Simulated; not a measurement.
# Pd3La, PBE with spin-orbit coupling: a self-consistent calculation at fixed positions

Program: an electronic-structure code (development build), plane waves with its own PAW datasets. The cell matches entry 1523422 of the Crystallography Open Database, at 0.975 times its volume per atom.

## Input

Lengths are in Å, energies in eV and positions fractional. Keys for the starting density, mixing and convergence are left out.

```yaml
crystal:
  lattice:
    - [4.191681, 0.0, 0.0]
    - [0.0, 4.191681, 0.0]
    - [0.0, 0.0, 4.191681]
  atoms:
    - { symbol: Pd, position: [0.0, 0.5, 0.5], spin: 1, spin_axis: [0.0, 0.0, 1.0] }
    - { symbol: Pd, position: [0.5, 0.0, 0.5], spin: 1, spin_axis: [0.0, 0.0, 1.0] }
    - { symbol: Pd, position: [0.5, 0.5, 0.0], spin: 1, spin_axis: [0.0, 0.0, 1.0] }
    - { symbol: La, position: [0.0, 0.0, 0.0] }
kpoints:
  mp_grid: { grid: [4, 4, 4], shift: [0.5, 0.5, 0.5] }
magnetization:
  noncollinear: true
  spin_orbit: true
scf:
  occupations: { method: fermi_dirac }
hamiltonian:
  pseudopotentials: { kind: paw_fr }
  xc: pbe
basis:
  ecutwfc: 420
```

## Result

- Free energy: -27183.2633 eV per cell, -6795.8158 eV per atom (its zero depends on the PAW datasets)
- Energy extrapolated to zero smearing: -27183.2170 eV per cell
- Valence electrons: 65
- k-points at the start of the run: 6
- Spin: spinor wavefunctions, with every site's spin moment under 0.01 μB

Electrons near each atom are the smooth valence density's integral over a sphere (radii in Å: Pd 1.40, La 1.40). The spheres may overlap, only waves up to 11 Å⁻¹ are summed, and the values aren't ionic charges.

| Atom | Electrons |
|---|---|
| Pd 1 | 17.30 |
| Pd 2 | 17.30 |
| Pd 3 | 17.30 |
| La 4 | 8.42 |

Long-wave Fourier components of the smooth valence density, as its integral over the cell times exp(-iG·r), in electrons:

| h k l | d, Å | Re | Im |
|---|---|---|---|
| 0 0 1 | 4.192 | -8.00 | 0.00 |
| 0 1 0 | 4.192 | -8.00 | 0.00 |
| 1 0 0 | 4.192 | -8.00 | 0.00 |
| 0 1 1 | 2.964 | -7.60 | 0.00 |
| 0 1 -1 | 2.964 | -7.60 | 0.00 |
| 1 0 1 | 2.964 | -7.60 | 0.00 |
| 1 0 -1 | 2.964 | -7.60 | 0.00 |
| 1 1 0 | 2.964 | -7.60 | 0.00 |
| 1 -1 0 | 2.964 | -7.60 | 0.00 |
| 1 1 1 | 2.420 | 31.0 | 0.00 |
| 1 1 -1 | 2.420 | 31.0 | 0.00 |
| 1 -1 1 | 2.420 | 31.0 | 0.00 |
| 1 -1 -1 | 2.420 | 31.0 | 0.00 |
| 0 0 2 | 2.096 | 25.4 | 0.00 |

This state isn't known to be the ground state.
